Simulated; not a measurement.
# Pb2Mn2O6, a composed functional +U: a self-consistent calculation at fixed positions

Program: an electronic-structure code (development build), plane waves with its own PAW datasets. The cell is a known structure type with other elements put in, at an estimated volume. It was generated, and needn't be a real material.

## Input

Lengths are in Å, energies in eV and positions fractional. Keys for the starting density, mixing and convergence are left out.

```yaml
crystal:
  lattice:
    - [5.64781756, 0.0, 0.0]
    - [-2.82390928, 4.89116249, 0.0]
    - [-2.82390928, 1.6303875, 4.68510415]
  atoms:
    - { symbol: Pb, position: [0.0, 0.0, 0.0] }
    - { symbol: Pb, position: [0.5, 0.5, 0.5] }
    - { symbol: Mn, position: [0.22288, 0.77712, 0.66864] }
    - { symbol: Mn, position: [0.72288, 0.27712, 0.16864] }
    - { symbol: O, position: [0.40564, 0.06156, 0.86632] }
    - { symbol: O, position: [0.93844, 0.47776, 0.86632] }
    - { symbol: O, position: [0.52224, 0.59436, 0.86632] }
    - { symbol: O, position: [0.43844, 0.09436, 0.36632] }
    - { symbol: O, position: [0.02224, 0.56156, 0.36632] }
    - { symbol: O, position: [0.90564, 0.97776, 0.36632] }
kpoints:
  mp_grid: { grid: [4, 4, 4], shift: [0.0, 0.0, 0.0] }
magnetization:
  spin_polarized: false
scf:
  occupations: { method: gaussian, width: 0.1084 }
  lower_state_search: "off"
hamiltonian:
  pseudopotentials: { kind: paw }
  xc: { exchange: { slater: 0.24, pbe: 0.76 }, correlation: pbe }
  hubbard:
    projectors: all-electron-ortho-atomic
    sites: [{ species: Mn, l: d, u_eff: 1.32 }]
basis:
  ecutwfc: 420
```

## Result

- Free energy: -34745.7756 eV per cell, -3474.5776 eV per atom (its zero depends on the PAW datasets)
- Energy extrapolated to zero smearing: -34745.7292 eV per cell
- Valence electrons: 94
- k-points at the start of the run: 13
- Spin: not polarised

Electrons near each atom are the smooth valence density's integral over a sphere (radii in Å: Pb 1.40, Mn 1.40, O 0.95). The spheres may overlap, only waves up to 11 Å⁻¹ are summed, and the values aren't ionic charges.

| Atom | Electrons |
|---|---|
| Pb 1 | 11.90 |
| Pb 2 | 11.90 |
| Mn 3 | 14.81 |
| Mn 4 | 14.81 |
| O 5 | 5.56 |
| O 6 | 5.56 |
| O 7 | 5.56 |
| O 8 | 5.56 |
| O 9 | 5.56 |
| O 10 | 5.56 |

Eigenvalues of the Hubbard occupation matrices (for one spin):

- Mn 3 3d: 0.33 0.33 0.66 0.66 0.69
- Mn 4 3d: 0.33 0.33 0.66 0.66 0.69

Long-wave Fourier components of the smooth valence density, as its integral over the cell times exp(-iG·r), in electrons:

| h k l | d, Å | Re | Im |
|---|---|---|---|
| 1 -1 0 | 4.014 | -9.77 | -14.3 |
| 1 0 -1 | 4.014 | -9.77 | 14.3 |
| 0 1 1 | 4.014 | -9.77 | -14.3 |
| 0 1 -1 | 2.854 | 24.7 | -6.61 |
| 1 0 1 | 2.854 | 24.7 | 6.61 |
| 1 -1 -2 | 2.854 | 24.7 | -6.61 |
| 1 1 0 | 2.824 | 24.3 | 0.00 |
| 2 -1 -1 | 2.824 | 24.3 | 0.00 |
| 1 -2 -1 | 2.824 | 24.3 | 0.00 |
| 1 1 -1 | 2.419 | -7.67 | -6.82 |
| 1 -2 0 | 2.419 | 7.67 | -6.82 |
| 1 -2 -2 | 2.419 | -7.67 | -6.82 |
| 2 -1 0 | 2.419 | -7.67 | 6.82 |
| 2 -1 -2 | 2.419 | 7.67 | 6.82 |

This state isn't known to be the ground state.
